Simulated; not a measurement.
# BaTe2Ag2, a composed functional: a self-consistent calculation at fixed positions

Program: an electronic-structure code (development build), plane waves with its own PAW datasets. The cell is a known structure type with other elements put in, at an estimated volume. It was generated, and needn't be a real material.

## Input

Lengths are in Å, energies in eV and positions fractional. Keys for the starting density, mixing and convergence are left out.

```yaml
crystal:
  lattice:
    - [0.0, 4.382899, 0.0]
    - [4.382899, 0.0, 0.0]
    - [2.19145, 2.19145, -7.152317]
  atoms:
    - { symbol: Ba, position: [0.0, 0.0, 0.0] }
    - { symbol: Te, position: [0.3614, 0.3614, 0.2772] }
    - { symbol: Te, position: [0.6386, 0.6386, 0.7228] }
    - { symbol: Ag, position: [0.75, 0.25, 0.5] }
    - { symbol: Ag, position: [0.25, 0.75, 0.5] }
kpoints:
  mp_grid: { grid: [3, 3, 2], shift: [0, 0, 0] }
magnetization:
  spin_polarized: false
scf:
  occupations: { method: gaussian, width: 0.0647 }
hamiltonian:
  pseudopotentials: { kind: paw }
  xc:
    exchange: pbe
    correlation: pbe
    exx: { coeff: 0.178, omega: 0.214 }
basis:
  ecutwfc: 420
```

## Result

The hybrid ran on the mesh above. Its free energy and density were then corrected to a 4×4×3 mesh, by adding the change that a PBE run showed between the two meshes.

- Free energy: -35108.5850 eV per cell, -7021.7170 eV per atom (its zero depends on the PAW datasets)
- Valence electrons: 80
- k-points at the start of the run: 8
- Spin: not polarised

Electrons near each atom are the smooth valence density's integral over a sphere (radii in Å: Ba 1.40, Te 1.40, Ag 1.40). The spheres may overlap, only waves up to 11 Å⁻¹ are summed, and the values aren't ionic charges.

| Atom | Electrons |
|---|---|
| Ba 1 | 7.31 |
| Te 2 | 14.29 |
| Te 3 | 14.29 |
| Ag 4 | 18.22 |
| Ag 5 | 18.22 |

Long-wave Fourier components of the smooth valence density, as its integral over the cell times exp(-iG·r), in electrons:

| h k l | d, Å | Re | Im |
|---|---|---|---|
| 0 0 1 | 7.152 | -32.1 | 0.00 |
| 0 1 0 | 4.191 | -10.0 | 0.00 |
| 0 1 1 | 4.191 | -10.0 | 0.00 |
| 1 0 0 | 4.191 | -10.0 | 0.00 |
| 1 0 1 | 4.191 | -10.0 | 0.00 |
| 0 0 2 | 3.576 | 12.2 | 0.00 |
| 0 1 2 | 3.227 | 21.0 | 0.00 |
| 0 1 -1 | 3.227 | 21.0 | 0.00 |
| 1 0 2 | 3.227 | 21.0 | 0.00 |
| 1 0 -1 | 3.227 | 21.0 | 0.00 |
| 1 1 1 | 3.099 | -2.95 | 0.00 |
| 1 -1 0 | 3.099 | -2.95 | 0.00 |
| 1 1 0 | 2.844 | 24.4 | 0.00 |
| 1 1 2 | 2.844 | 24.4 | 0.00 |

This state isn't known to be the ground state.
